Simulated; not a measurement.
# Cl2O2Am2, PBE with spin-orbit coupling: a self-consistent calculation at fixed positions

Program: an electronic-structure code (development build), plane waves with its own PAW datasets. The cell matches entry 4124687 of the Crystallography Open Database, at 1.037 times its volume per atom.

## Input

Lengths are in Å, energies in eV and positions fractional. Keys for the starting density, mixing and convergence are left out.

```yaml
crystal:
  lattice:
    - [4.049208, 0.0, 0.0]
    - [0.0, 4.049208, 0.0]
    - [0.0, 0.0, 6.863408]
  atoms:
    - { symbol: Cl, position: [0.0, 0.5, 0.635] }
    - { symbol: Cl, position: [0.5, 0.0, 0.365] }
    - { symbol: O, position: [0.0, 0.0, 0.0] }
    - { symbol: O, position: [0.5, 0.5, 0.0] }
    - { symbol: Am, position: [0.0, 0.5, 0.18], spin: 6, spin_axis: [0.0, 0.0, 1.0] }
    - { symbol: Am, position: [0.5, 0.0, 0.82], spin: 6, spin_axis: [0.0, 0.0, 1.0] }
kpoints:
  mp_grid: { grid: [5, 5, 3], shift: [0.0, 0.0, 0.0] }
magnetization:
  noncollinear: true
  spin_orbit: true
scf:
  occupations: { method: fermi_dirac }
hamiltonian:
  pseudopotentials: { kind: paw_fr }
  xc: pbe
basis:
  ecutwfc: 420
```

## Result

- Free energy: -34744.8597 eV per cell, -5790.8099 eV per atom (its zero depends on the PAW datasets)
- Energy extrapolated to zero smearing: -34744.7409 eV per cell
- Valence electrons: 60
- k-points at the start of the run: 12
- Spin: spinor wavefunctions
- Total spin moment of the cell: about (0.0, 0.0, 11.4) μB

Electrons near each atom are the smooth valence density's integral over a sphere (radii in Å: Cl 1.28, O 0.95, Am 1.40). The spheres may overlap, only waves up to 11 Å⁻¹ are summed, and the values aren't ionic charges. The spin moments are the program's own, under a smooth weight round each atom that overlaps its neighbours', so an atom can show some of a neighbour's spin and they needn't add up to the total.

| Atom | Electrons | Spin moment (x, y, z), μB |
|---|---|---|
| Cl 1 | 6.24 | 0.00, 0.00, 0.01 |
| Cl 2 | 6.24 | 0.00, 0.00, 0.01 |
| O 3 | 5.69 | 0.00, 0.00, 0.15 |
| O 4 | 5.69 | 0.00, 0.00, 0.15 |
| Am 5 | 14.26 | 0.00, 0.00, 4.97 |
| Am 6 | 14.26 | 0.00, 0.00, 4.97 |

Long-wave Fourier components of the smooth valence density, as the integral over the cell of the density times exp(-iG·r), in electrons:

| h k l | d, Å | Re | Im |
|---|---|---|---|
| 0 0 1 | 6.863 | 15.7 | 0.00 |
| 0 1 1 | 3.487 | 0.00 | 11.7 |
| 0 1 -1 | 3.487 | 0.00 | -11.7 |
| 1 0 1 | 3.487 | 0.00 | -11.7 |
| 1 0 -1 | 3.487 | 0.00 | 11.7 |
| 0 0 2 | 3.432 | -3.77 | 0.00 |
| 1 1 0 | 2.863 | -14.2 | 0.00 |
| 1 -1 0 | 2.863 | -14.2 | 0.00 |
| 1 1 1 | 2.643 | 5.79 | 0.00 |
| 1 1 -1 | 2.643 | 5.79 | 0.00 |
| 1 -1 1 | 2.643 | 5.79 | 0.00 |
| 1 -1 -1 | 2.643 | 5.79 | 0.00 |
| 0 1 2 | 2.618 | 0.00 | 16.9 |
| 0 1 -2 | 2.618 | 0.00 | -16.9 |

This state isn't known to be the ground state. An open f shell has many self-consistent states, and a run often ends in a higher one.
